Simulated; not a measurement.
# S4Mo2, r2SCAN: a self-consistent calculation at fixed positions

Program: an electronic-structure code (development build), plane waves with its own PAW datasets. The cell is a known structure type with other elements put in, at an estimated volume. It was generated, and needn't be a real material.

## Input

Lengths are in Å, energies in eV and positions fractional. Keys for the starting density, mixing and convergence are left out.

```yaml
crystal:
  lattice:
    - [3.730078, 0.0, 0.0]
    - [0.0, 3.730078, 0.0]
    - [0.0, 0.0, 7.610272]
  atoms:
    - { symbol: S, position: [0.0, 0.0, 0.0] }
    - { symbol: S, position: [0.5, 0.5, 0.0] }
    - { symbol: S, position: [0.5, 0.0, 0.63] }
    - { symbol: S, position: [0.0, 0.5, 0.37] }
    - { symbol: Mo, position: [0.5, 0.0, 0.27] }
    - { symbol: Mo, position: [0.0, 0.5, 0.73] }
kpoints:
  mp_grid: { grid: [5, 5, 3], shift: [0.0, 0.0, 0.5] }
magnetization:
  spin_polarized: false
scf:
  occupations: { method: gaussian, width: 0.0959 }
  lower_state_search: "off"
hamiltonian:
  pseudopotentials: { kind: paw }
  xc: r2scan
basis:
  ecutwfc: 500
```

## Result

- Free energy: -13556.4356 eV per cell, -2259.4059 eV per atom (its zero depends on the PAW datasets)
- Energy extrapolated to zero smearing: -13556.4200 eV per cell
- Valence electrons: 52
- k-points at the start of the run: 12
- Spin: not polarised

Electrons near each atom are the smooth valence density's integral over a sphere (radii in Å: S 1.32, Mo 1.40). The spheres may overlap, only waves up to 11 Å⁻¹ are summed, and the values aren't ionic charges.

| Atom | Electrons |
|---|---|
| S 1 | 5.26 |
| S 2 | 5.26 |
| S 3 | 5.29 |
| S 4 | 5.29 |
| Mo 5 | 12.24 |
| Mo 6 | 12.24 |

Long-wave Fourier components of the smooth valence density, as its integral over the cell times exp(-iG·r), in electrons:

| h k l | d, Å | Re | Im |
|---|---|---|---|
| 0 0 1 | 7.610 | 0.11 | 0.00 |
| 0 0 2 | 3.805 | -11.5 | 0.00 |
| 0 1 1 | 3.349 | 0.00 | -12.3 |
| 0 1 -1 | 3.349 | 0.00 | 12.3 |
| 1 0 1 | 3.349 | 0.00 | 12.3 |
| 1 0 -1 | 3.349 | 0.00 | -12.3 |
| 0 1 2 | 2.664 | 0.00 | -0.83 |
| 0 1 -2 | 2.664 | 0.00 | 0.83 |
| 1 0 2 | 2.664 | 0.00 | 0.83 |
| 1 0 -2 | 2.664 | 0.00 | -0.83 |
| 1 1 0 | 2.638 | -13.2 | 0.00 |
| 1 -1 0 | 2.638 | -13.2 | 0.00 |
| 0 0 3 | 2.537 | 10.9 | 0.00 |
| 1 1 1 | 2.492 | 7.42 | 0.00 |

This state isn't known to be the ground state.
